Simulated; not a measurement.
# K2F6RhNa, r2SCANh: a self-consistent calculation at fixed positions

Program: an electronic-structure code (development build), plane waves with its own PAW datasets. The cell matches entry 1539957 of the Crystallography Open Database, at 1.025 times its volume per atom.

## Input

Lengths are in Å, energies in eV and positions fractional. Keys for the starting density, mixing and convergence are left out.

```yaml
crystal:
  lattice:
    - [0.0, 4.215054, 4.215054]
    - [4.215054, 0.0, 4.215054]
    - [4.215054, 4.215054, 0.0]
  atoms:
    - { symbol: K, position: [0.25, 0.25, 0.25] }
    - { symbol: K, position: [0.75, 0.75, 0.75] }
    - { symbol: F, position: [0.762, 0.238, 0.238] }
    - { symbol: F, position: [0.238, 0.762, 0.238] }
    - { symbol: F, position: [0.238, 0.762, 0.762] }
    - { symbol: F, position: [0.762, 0.238, 0.762] }
    - { symbol: F, position: [0.238, 0.238, 0.762] }
    - { symbol: F, position: [0.762, 0.762, 0.238] }
    - { symbol: Rh, position: [0.0, 0.0, 0.0] }
    - { symbol: Na, position: [0.5, 0.5, 0.5] }
kpoints:
  mp_grid: { grid: [2, 2, 2], shift: [0, 0, 0] }
magnetization:
  spin_polarized: false
scf:
  occupations: { method: methfessel_paxton, width: 0.063 }
hamiltonian:
  pseudopotentials: { kind: paw }
  xc: r2scanh
basis:
  ecutwfc: 500
```

## Result

The hybrid ran on the mesh above. Its free energy and density were then corrected to a 4×4×4 mesh, by adding the change that an r2SCAN run showed between the two meshes.

- Free energy: -15854.7206 eV per cell, -1585.4721 eV per atom (its zero depends on the PAW datasets)
- Valence electrons: 86
- k-points at the start of the run: 3
- Spin: not polarised

Electrons near each atom are the smooth valence density's integral over a sphere (radii in Å: K 1.40, F 0.96, Rh 1.40, Na 1.40). The spheres may overlap, only waves up to 11 Å⁻¹ are summed, and the values aren't ionic charges.

| Atom | Electrons |
|---|---|
| K 1 | 7.79 |
| K 2 | 7.79 |
| F 3 | 6.74 |
| F 4 | 6.74 |
| F 5 | 6.74 |
| F 6 | 6.74 |
| F 7 | 6.74 |
| F 8 | 6.74 |
| Rh 9 | 16.43 |
| Na 10 | 8.54 |

Long-wave Fourier components of the smooth valence density, as its integral over the cell times exp(-iG·r), in electrons:

| h k l | d, Å | Re | Im |
|---|---|---|---|
| 0 0 1 | 4.867 | 8.92 | 0.00 |
| 0 1 0 | 4.867 | 8.92 | 0.00 |
| 1 0 0 | 4.867 | 8.92 | 0.00 |
| 1 1 1 | 4.867 | 8.92 | 0.00 |
| 0 1 1 | 4.215 | 20.3 | 0.00 |
| 1 0 1 | 4.215 | 20.3 | 0.00 |
| 1 1 0 | 4.215 | 20.3 | 0.00 |
| 0 1 -1 | 2.981 | 16.3 | 0.00 |
| 1 0 -1 | 2.981 | 16.3 | 0.00 |
| 1 1 2 | 2.981 | 16.3 | 0.00 |
| 1 2 1 | 2.981 | 16.3 | 0.00 |
| 1 -1 0 | 2.981 | 16.3 | 0.00 |
| 2 1 1 | 2.981 | 16.3 | 0.00 |
| 0 1 2 | 2.542 | 2.12 | 0.00 |

This state isn't known to be the ground state.
